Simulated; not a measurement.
# CdBe2I2, HSE06 with spin-orbit coupling: a self-consistent calculation at fixed positions

Program: an electronic-structure code (development build), plane waves with its own PAW datasets. The cell is a known structure type with other elements put in, at an estimated volume. It was generated, and needn't be a real material.

## Input

Lengths are in Å, energies in eV and positions fractional. Keys for the starting density, mixing and convergence are left out.

```yaml
crystal:
  lattice:
    - [4.52266, 4.52266, 0.0]
    - [4.52266, -4.52266, 0.0]
    - [0.0, 0.0, -4.36926]
  atoms:
    - { symbol: Cd, position: [0.0, 0.0, 0.0] }
    - { symbol: Be, position: [0.25, 0.75, 0.0] }
    - { symbol: Be, position: [0.75, 0.25, 0.0] }
    - { symbol: I, position: [0.233, 0.233, 0.5] }
    - { symbol: I, position: [0.767, 0.767, 0.5] }
kpoints:
  mp_grid: { grid: [2, 2, 3], shift: [0, 0, 0] }
magnetization:
  noncollinear: true
  spin_orbit: true
scf:
  occupations: { method: fermi_dirac }
hamiltonian:
  pseudopotentials: { kind: paw_fr }
  xc: hse06
basis:
  ecutwfc: 420
```

## Result

The hybrid ran on the mesh above. Its free energy and density were then corrected to a 3×3×4 mesh, by adding the change that a PBE run showed between the two meshes.

- Free energy: -23468.9268 eV per cell, -4693.7854 eV per atom (its zero depends on the PAW datasets)
- Valence electrons: 58
- k-points at the start of the run: 6
- Spin: spinor wavefunctions, with every site's spin moment under 0.01 μB

Electrons near each atom are the smooth valence density's integral over a sphere (radii in Å: Cd 1.40, Be 1.31, I 1.40). The spheres may overlap, only waves up to 11 Å⁻¹ are summed, and the values aren't ionic charges.

| Atom | Electrons |
|---|---|
| Cd 1 | 18.80 |
| Be 2 | 1.20 |
| Be 3 | 1.20 |
| I 4 | 15.07 |
| I 5 | 15.07 |

Long-wave Fourier components of the smooth valence density, as its integral over the cell times exp(-iG·r), in electrons:

| h k l | d, Å | Re | Im |
|---|---|---|---|
| 0 1 0 | 6.396 | 21.4 | 0.00 |
| 1 0 0 | 6.396 | 21.4 | 0.00 |
| 1 1 0 | 4.523 | -7.67 | 0.00 |
| 1 -1 0 | 4.523 | 41.0 | 0.00 |
| 0 0 1 | 4.369 | -8.13 | 0.00 |
| 0 1 1 | 3.608 | 12.7 | 0.00 |
| 0 1 -1 | 3.608 | 12.7 | 0.00 |
| 1 0 1 | 3.608 | 12.7 | 0.00 |
| 1 0 -1 | 3.608 | 12.7 | 0.00 |
| 0 2 0 | 3.198 | -7.74 | 0.00 |
| 2 0 0 | 3.198 | -7.74 | 0.00 |
| 1 1 1 | 3.142 | 35.3 | 0.00 |
| 1 1 -1 | 3.142 | 35.3 | 0.00 |
| 1 -1 1 | 3.142 | -8.05 | 0.00 |

This state isn't known to be the ground state.
